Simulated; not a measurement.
# Th4, a composed functional: a self-consistent calculation at fixed positions

Program: an electronic-structure code (development build), plane waves with its own PAW datasets. The cell is strained, with displaced atoms. It was generated, and needn't be a real material.

## Input

Lengths are in Å, energies in eV and positions fractional. Keys for the starting density, mixing and convergence are left out.

```yaml
crystal:
  lattice:
    - [-2.558941, 0.017553, 2.559501]
    - [2.632213, -5.131257, 2.597667]
    - [2.584607, 5.118757, 2.620272]
  atoms:
    - { symbol: Th, position: [0.968113, 0.016942, 0.029797] }
    - { symbol: Th, position: [0.945845, 0.500183, 0.482054] }
    - { symbol: Th, position: [0.471334, 0.961525, 0.473809] }
    - { symbol: Th, position: [0.530723, 0.511614, 0.987796] }
kpoints:
  mp_grid: { grid: [5, 3, 3], shift: [0.0, 0.0, 0.0] }
magnetization:
  spin_polarized: false
scf:
  occupations: { method: tetrahedron }
  lower_state_search: "off"
hamiltonian:
  pseudopotentials: { kind: paw }
  xc: { exchange: { rpw86: 0.8, rpbe: 0.2 }, correlation: lda }
basis:
  ecutwfc: 420
```

## Result

- Free energy: -53683.2393 eV per cell, -13420.8098 eV per atom (its zero depends on the PAW datasets)
- Valence electrons: 48
- k-points at the start of the run: 23
- Spin: not polarised

Electrons near each atom are the smooth valence density's integral over a sphere (radii in Å: Th 1.40). The spheres may overlap, only waves up to 11 Å⁻¹ are summed, and the values aren't ionic charges.

| Atom | Electrons |
|---|---|
| Th 1 | 8.66 |
| Th 2 | 8.66 |
| Th 3 | 8.66 |
| Th 4 | 8.65 |

Long-wave Fourier components of the smooth valence density, as its integral over the cell times exp(-iG·r), in electrons:

| h k l | d, Å | Re | Im |
|---|---|---|---|
| 0 1 0 | 5.998 | -0.29 | 1.86 |
| 0 0 1 | 5.979 | -0.01 | -3.45 |
| 0 1 -1 | 5.125 | 0.04 | 0.32 |
| 0 1 1 | 3.689 | 0.17 | -3.19 |
| 1 0 0 | 3.619 | -0.22 | 2.93 |
| 1 -1 0 | 3.106 | 0.03 | -0.34 |
| 0 2 -1 | 3.104 | 0.12 | -1.76 |
| 1 0 1 | 3.104 | 0.21 | 0.14 |
| 0 1 -2 | 3.096 | 0.05 | 2.55 |
| 1 1 0 | 3.091 | 0.41 | -3.70 |
| 1 0 -1 | 3.088 | -0.06 | 1.72 |
| 0 2 0 | 2.999 | 14.5 | 0.40 |
| 0 0 2 | 2.989 | 14.4 | 1.25 |
| 1 -1 1 | 2.970 | 14.3 | 2.28 |

This state isn't known to be the ground state.
